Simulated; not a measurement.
# VCa7F16, r2SCAN: a self-consistent calculation at fixed positions

Program: an electronic-structure code (development build), plane waves with its own PAW datasets. The cell is a crystal's, with a point defect. It was generated, and needn't be a real material.

## Input

Lengths are in Å, energies in eV and positions fractional. Keys for the starting density, mixing and convergence are left out.

```yaml
crystal:
  lattice:
    - [0.0, 5.45749761, 5.45749761]
    - [5.45749761, 0.0, 5.45749761]
    - [5.45749761, 5.45749761, 0.0]
  atoms:
    - { symbol: V, position: [0.0, 0.0, 0.0], spin: 2.0 }
    - { symbol: Ca, position: [0.0, 0.0, 0.5] }
    - { symbol: Ca, position: [0.0, 0.5, 0.0] }
    - { symbol: Ca, position: [0.0, 0.5, 0.5] }
    - { symbol: Ca, position: [0.5, 0.0, 0.0] }
    - { symbol: Ca, position: [0.5, 0.0, 0.5] }
    - { symbol: Ca, position: [0.5, 0.5, 0.0] }
    - { symbol: Ca, position: [0.5, 0.5, 0.5] }
    - { symbol: F, position: [0.125, 0.125, 0.125] }
    - { symbol: F, position: [0.125, 0.125, 0.625] }
    - { symbol: F, position: [0.125, 0.625, 0.125] }
    - { symbol: F, position: [0.125, 0.625, 0.625] }
    - { symbol: F, position: [0.625, 0.125, 0.125] }
    - { symbol: F, position: [0.625, 0.125, 0.625] }
    - { symbol: F, position: [0.625, 0.625, 0.125] }
    - { symbol: F, position: [0.625, 0.625, 0.625] }
    - { symbol: F, position: [0.375, 0.375, 0.375] }
    - { symbol: F, position: [0.375, 0.375, 0.875] }
    - { symbol: F, position: [0.375, 0.875, 0.375] }
    - { symbol: F, position: [0.375, 0.875, 0.875] }
    - { symbol: F, position: [0.875, 0.375, 0.375] }
    - { symbol: F, position: [0.875, 0.375, 0.875] }
    - { symbol: F, position: [0.875, 0.875, 0.375] }
    - { symbol: F, position: [0.875, 0.875, 0.875] }
kpoints:
  mp_grid: { grid: [3, 3, 3], shift: [0.0, 0.0, 0.0] }
magnetization:
  spin_polarized: true
scf:
  occupations: { method: gaussian, width: 0.039 }
hamiltonian:
  pseudopotentials: { kind: paw }
  xc: r2scan
basis:
  ecutwfc: 500
total_charge: 1
```

## Result

- Free energy: -28681.6376 eV per cell, -1195.0682 eV per atom (its zero depends on the PAW datasets)
- Energy extrapolated to zero smearing: -28681.6376 eV per cell
- Valence electrons: 194
- k-points at the start of the run: 4
- Spin: collinear
- Total spin moment of the cell: about 2.0 μB

Electrons near each atom are the smooth valence density's integral over a sphere (radii in Å: V 1.40, Ca 1.40, F 0.96). The spheres may overlap, only waves up to 11 Å⁻¹ are summed, and the values aren't ionic charges. The spin moments are the program's own, from other spheres that don't overlap.

| Atom | Electrons | Spin moment, μB |
|---|---|---|
| V 1 | 11.16 | 1.85 |
| Ca 2 | 8.47 | 0.00 |
| Ca 3 | 8.47 | 0.00 |
| Ca 4 | 8.47 | 0.00 |
| Ca 5 | 8.47 | 0.00 |
| Ca 6 | 8.47 | 0.00 |
| Ca 7 | 8.47 | 0.00 |
| Ca 8 | 8.47 | 0.00 |
| F 9 | 6.73 | -0.01 |
| F 10 | 6.73 | -0.01 |
| F 11 | 6.73 | -0.01 |
| F 12 | 6.76 | 0.00 |
| F 13 | 6.73 | -0.01 |
| F 14 | 6.76 | 0.00 |
| F 15 | 6.76 | 0.00 |
| F 16 | 6.76 | 0.00 |
| F 17 | 6.76 | 0.00 |
| F 18 | 6.76 | 0.00 |
| F 19 | 6.76 | 0.00 |
| F 20 | 6.73 | -0.01 |
| F 21 | 6.76 | 0.00 |
| F 22 | 6.73 | -0.01 |
| F 23 | 6.73 | -0.01 |
| F 24 | 6.73 | -0.01 |

Long-wave Fourier components of the smooth valence density, as its integral over the cell times exp(-iG·r), in electrons:

| h k l | d, Å | Re | Im |
|---|---|---|---|
| 1 1 1 | 6.302 | 2.64 | 0.00 |
| 0 1 0 | 6.302 | 2.64 | 0.00 |
| 1 0 0 | 6.302 | 2.64 | 0.00 |
| 0 0 1 | 6.302 | 2.64 | 0.00 |
| 0 1 1 | 5.457 | 2.77 | 0.00 |
| 1 0 1 | 5.457 | 2.77 | 0.00 |
| 1 1 0 | 5.457 | 2.77 | 0.00 |
| 1 2 1 | 3.859 | 2.55 | 0.00 |
| 2 1 1 | 3.859 | 2.55 | 0.00 |
| 0 1 -1 | 3.859 | 2.55 | 0.00 |
| 1 0 -1 | 3.859 | 2.55 | 0.00 |
| 1 1 2 | 3.859 | 2.55 | 0.00 |
| 1 -1 0 | 3.859 | 2.55 | 0.00 |
| 0 2 1 | 3.291 | 2.62 | 0.00 |

This state isn't known to be the ground state.
